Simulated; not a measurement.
# ErRh3, a composed functional: a self-consistent calculation at fixed positions

Program: an electronic-structure code (development build), plane waves with its own PAW datasets. The cell is a known structure type with other elements put in, at an estimated volume. It was generated, and needn't be a real material.

## Input

Lengths are in Å, energies in eV and positions fractional. Keys for the starting density, mixing and convergence are left out.

```yaml
crystal:
  lattice:
    - [4.141628, 0.0, 0.0]
    - [0.0, 4.141628, 0.0]
    - [0.0, 0.0, 4.141628]
  atoms:
    - { symbol: Er, position: [0.0, 0.0, 0.0] }
    - { symbol: Rh, position: [0.0, 0.5, 0.5] }
    - { symbol: Rh, position: [0.5, 0.0, 0.5] }
    - { symbol: Rh, position: [0.5, 0.5, 0.0] }
kpoints:
  mp_grid: { grid: [4, 4, 4], shift: [0.0, 0.0, 0.0] }
magnetization:
  spin_polarized: false
scf:
  occupations: { method: fermi_dirac }
  lower_state_search: "off"
hamiltonian:
  pseudopotentials: { kind: paw }
  xc: { exchange: { slater: 0.4, b88: 0.6 }, correlation: pbe }
basis:
  ecutwfc: 420
```

## Result

- Free energy: -31014.9752 eV per cell, -7753.7438 eV per atom (its zero depends on the PAW datasets)
- Energy extrapolated to zero smearing: -31014.6210 eV per cell
- Valence electrons: 73
- k-points at the start of the run: 10
- Spin: not polarised

Electrons near each atom are the smooth valence density's integral over a sphere (radii in Å: Er 1.40, Rh 1.40). The spheres may overlap, only waves up to 11 Å⁻¹ are summed, and the values aren't ionic charges.

| Atom | Electrons |
|---|---|
| Er 1 | 20.15 |
| Rh 2 | 16.07 |
| Rh 3 | 16.07 |
| Rh 4 | 16.07 |

Long-wave Fourier components of the smooth valence density, as its integral over the cell times exp(-iG·r), in electrons:

| h k l | d, Å | Re | Im |
|---|---|---|---|
| 0 0 1 | 4.142 | 4.07 | 0.00 |
| 0 1 0 | 4.142 | 4.07 | 0.00 |
| 1 0 0 | 4.142 | 4.07 | 0.00 |
| 0 1 1 | 2.929 | 3.82 | 0.00 |
| 0 1 -1 | 2.929 | 3.82 | 0.00 |
| 1 0 1 | 2.929 | 3.82 | 0.00 |
| 1 0 -1 | 2.929 | 3.82 | 0.00 |
| 1 1 0 | 2.929 | 3.82 | 0.00 |
| 1 -1 0 | 2.929 | 3.82 | 0.00 |
| 1 1 1 | 2.391 | 37.5 | 0.00 |
| 1 1 -1 | 2.391 | 37.5 | 0.00 |
| 1 -1 1 | 2.391 | 37.5 | 0.00 |
| 1 -1 -1 | 2.391 | 37.5 | 0.00 |
| 0 0 2 | 2.071 | 31.6 | 0.00 |

This state isn't known to be the ground state.
